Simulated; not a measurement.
# Co4SiSn3, PBE: a self-consistent calculation at fixed positions

Program: an electronic-structure code (development build), plane waves with its own PAW datasets. The cell is a crystal's, with a point defect. It was generated, and needn't be a real material.

## Input

Lengths are in Å, energies in eV and positions fractional. Keys for the starting density, mixing and convergence are left out.

```yaml
crystal:
  lattice:
    - [6.37024, 3.292244, 0.119006]
    - [0.021532, 6.541424, -0.096515]
    - [0.083632, -0.048258, 3.345883]
  atoms:
    - { symbol: Co, position: [0.272252, 0.116557, 0.467187] }
    - { symbol: Co, position: [0.246321, 0.66368, 0.574308] }
    - { symbol: Co, position: [0.737174, 0.406392, 0.421032] }
    - { symbol: Co, position: [0.753526, 0.883734, 0.435394] }
    - { symbol: Si, position: [0.973907, 0.05125, 0.021401] }
    - { symbol: Sn, position: [0.975536, 0.534264, 0.965044] }
    - { symbol: Sn, position: [0.508036, 0.199921, 0.960162] }
    - { symbol: Sn, position: [0.483292, 0.691889, 0.926235] }
kpoints:
  mp_grid: { grid: [3, 3, 5], shift: [0.5, 0.0, 0.0] }
magnetization:
  spin_polarized: false
scf:
  occupations: { method: gaussian, width: 0.039 }
  lower_state_search: "off"
hamiltonian:
  pseudopotentials: { kind: paw }
  xc: pbe
basis:
  ecutwfc: 420
```

## Result

- Free energy: -39209.0097 eV per cell, -4901.1262 eV per atom (its zero depends on the PAW datasets)
- Energy extrapolated to zero smearing: -39209.0056 eV per cell
- Valence electrons: 114
- k-points at the start of the run: 23
- Spin: not polarised

Electrons near each atom are the smooth valence density's integral over a sphere (radii in Å: Co 1.39, Si 1.40, Sn 1.40). The spheres may overlap, only waves up to 11 Å⁻¹ are summed, and the values aren't ionic charges.

| Atom | Electrons |
|---|---|
| Co 1 | 16.36 |
| Co 2 | 16.69 |
| Co 3 | 16.63 |
| Co 4 | 16.53 |
| Si 5 | 2.98 |
| Sn 6 | 12.27 |
| Sn 7 | 12.35 |
| Sn 8 | 12.58 |

Long-wave Fourier components of the smooth valence density, as its integral over the cell times exp(-iG·r), in electrons:

| h k l | d, Å | Re | Im |
|---|---|---|---|
| 1 0 0 | 6.353 | -12.0 | 1.78 |
| 1 1 0 | 5.833 | -5.95 | -0.92 |
| 0 1 0 | 5.796 | -7.20 | 6.13 |
| 2 1 0 | 3.568 | -11.0 | -1.28 |
| 1 -1 0 | 3.542 | -9.74 | -8.82 |
| 0 0 1 | 3.341 | -22.2 | -0.40 |
| 1 2 0 | 3.270 | -27.8 | 20.5 |
| 2 0 0 | 3.177 | -25.2 | 5.45 |
| 1 0 1 | 3.022 | 10.2 | -1.35 |
| 0 1 -1 | 2.959 | -1.16 | 3.81 |
| 2 2 0 | 2.917 | -0.05 | -12.7 |
| 1 1 -1 | 2.903 | -0.57 | -2.27 |
| 0 2 0 | 2.898 | -2.72 | -13.3 |
| 1 0 -1 | 2.897 | -18.1 | 4.83 |

This state isn't known to be the ground state.
